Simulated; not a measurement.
# RuPt3, PBE: a self-consistent calculation at fixed positions

Program: an electronic-structure code (development build), plane waves with its own PAW datasets. The cell is a known structure type with other elements put in, then strained and with its atoms displaced. It was generated, and needn't be a real material.

## Input

Lengths are in Å, energies in eV and positions fractional. Keys for the starting density, mixing and convergence are left out.

```yaml
crystal:
  lattice:
    - [3.957194, 0.001145, -0.003204]
    - [0.001145, 3.955992, -0.004695]
    - [-0.003204, -0.004695, 3.952409]
  atoms:
    - { symbol: Ru, position: [0.971884, 0.028102, 0.008072] }
    - { symbol: Pt, position: [0.973638, 0.506311, 0.48619] }
    - { symbol: Pt, position: [0.540882, 0.949525, 0.537777] }
    - { symbol: Pt, position: [0.54063, 0.463405, 0.018651] }
kpoints:
  mp_grid: { grid: [5, 5, 5], shift: [0.5, 0.5, 0.5] }
magnetization:
  spin_polarized: false
scf:
  occupations: { method: fermi_dirac }
  lower_state_search: "off"
hamiltonian:
  pseudopotentials: { kind: paw }
  xc: pbe
basis:
  ecutwfc: 420
```

## Result

- Free energy: -43446.3038 eV per cell, -10861.5760 eV per atom (its zero depends on the PAW datasets)
- Energy extrapolated to zero smearing: -43446.2021 eV per cell
- Valence electrons: 70
- k-points at the start of the run: 63
- Spin: not polarised

Electrons near each atom are the smooth valence density's integral over a sphere (radii in Å: Ru 1.40, Pt 1.40). The spheres may overlap, only waves up to 11 Å⁻¹ are summed, and the values aren't ionic charges.

| Atom | Electrons |
|---|---|
| Ru 1 | 15.21 |
| Pt 2 | 17.18 |
| Pt 3 | 17.15 |
| Pt 4 | 17.17 |

Long-wave Fourier components of the smooth valence density, as its integral over the cell times exp(-iG·r), in electrons:

| h k l | d, Å | Re | Im |
|---|---|---|---|
| 1 0 0 | 3.957 | -0.99 | 11.0 |
| 0 1 0 | 3.956 | -1.98 | -0.44 |
| 0 0 1 | 3.952 | -1.19 | -0.18 |
| 0 1 -1 | 2.799 | 0.85 | -11.2 |
| 1 0 -1 | 2.799 | -1.22 | 2.45 |
| 1 1 0 | 2.799 | -1.03 | -2.12 |
| 1 -1 0 | 2.797 | -1.01 | 1.84 |
| 1 0 1 | 2.794 | -1.39 | -2.50 |
| 0 1 1 | 2.793 | -1.26 | -3.50 |
| 1 1 -1 | 2.287 | 30.1 | 3.68 |
| 1 -1 1 | 2.284 | 26.1 | -5.77 |
| 1 -1 -1 | 2.283 | 28.9 | -1.72 |
| 1 1 1 | 2.281 | 30.1 | -1.19 |
| 2 0 0 | 1.979 | 22.0 | -2.13 |

This state isn't known to be the ground state.
